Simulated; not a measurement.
# Ag2YIn, revPBE: a self-consistent calculation at fixed positions

Program: an electronic-structure code (development build), plane waves with its own PAW datasets. The cell is strained, with displaced atoms. It was generated, and needn't be a real material.

## Input

Lengths are in Å, energies in eV and positions fractional. Keys for the starting density, mixing and convergence are left out.

```yaml
crystal:
  lattice:
    - [0.014123, 3.475367, 3.448316]
    - [3.478156, -0.002966, 3.465405]
    - [3.469647, 3.483946, 0.005544]
  atoms:
    - { symbol: Ag, position: [0.187885, 0.269888, 0.27275] }
    - { symbol: Ag, position: [0.755178, 0.741201, 0.758078] }
    - { symbol: "Y", position: [0.478279, 0.499005, 0.469967] }
    - { symbol: In, position: [0.968485, 0.987873, 0.996175] }
kpoints:
  mp_grid: { grid: [5, 5, 5], shift: [0.5, 0.5, 0.0] }
magnetization:
  spin_polarized: false
scf:
  occupations: { method: fermi_dirac }
  lower_state_search: "off"
hamiltonian:
  pseudopotentials: { kind: paw }
  xc: revpbe
basis:
  ecutwfc: 420
```

## Result

- Free energy: -24651.0074 eV per cell, -6162.7519 eV per atom (its zero depends on the PAW datasets)
- Energy extrapolated to zero smearing: -24650.9799 eV per cell
- Valence electrons: 62
- k-points at the start of the run: 63
- Spin: not polarised

Electrons near each atom are the smooth valence density's integral over a sphere (radii in Å: Ag 1.40, Y 1.40, In 1.40). The spheres may overlap, only waves up to 11 Å⁻¹ are summed, and the values aren't ionic charges.

| Atom | Electrons |
|---|---|
| Ag 1 | 18.16 |
| Ag 2 | 18.16 |
| Y 3 | 8.92 |
| In 4 | 11.51 |

Long-wave Fourier components of the smooth valence density, as the integral over the cell of the density times exp(-iG·r), in electrons:

| h k l | d, Å | Re | Im |
|---|---|---|---|
| 0 1 0 | 4.015 | -0.28 | 0.76 |
| 1 1 1 | 4.010 | 0.17 | 0.38 |
| 0 0 1 | 4.002 | 1.20 | -0.95 |
| 1 0 0 | 3.988 | 8.49 | 2.02 |
| 1 0 1 | 3.481 | -13.3 | 1.60 |
| 0 1 1 | 3.467 | -12.8 | 5.67 |
| 1 1 0 | 3.454 | -13.1 | -0.79 |
| 1 1 2 | 2.458 | 30.5 | 2.87 |
| 0 1 -1 | 2.456 | 31.2 | 0.91 |
| 1 2 1 | 2.455 | 30.7 | 3.82 |
| 1 -1 0 | 2.454 | 29.8 | 5.56 |
| 2 1 1 | 2.448 | 28.7 | 9.24 |
| 1 0 -1 | 2.439 | 29.5 | 6.41 |
| 1 -1 1 | 2.099 | 6.50 | 0.26 |

This state isn't known to be the ground state.
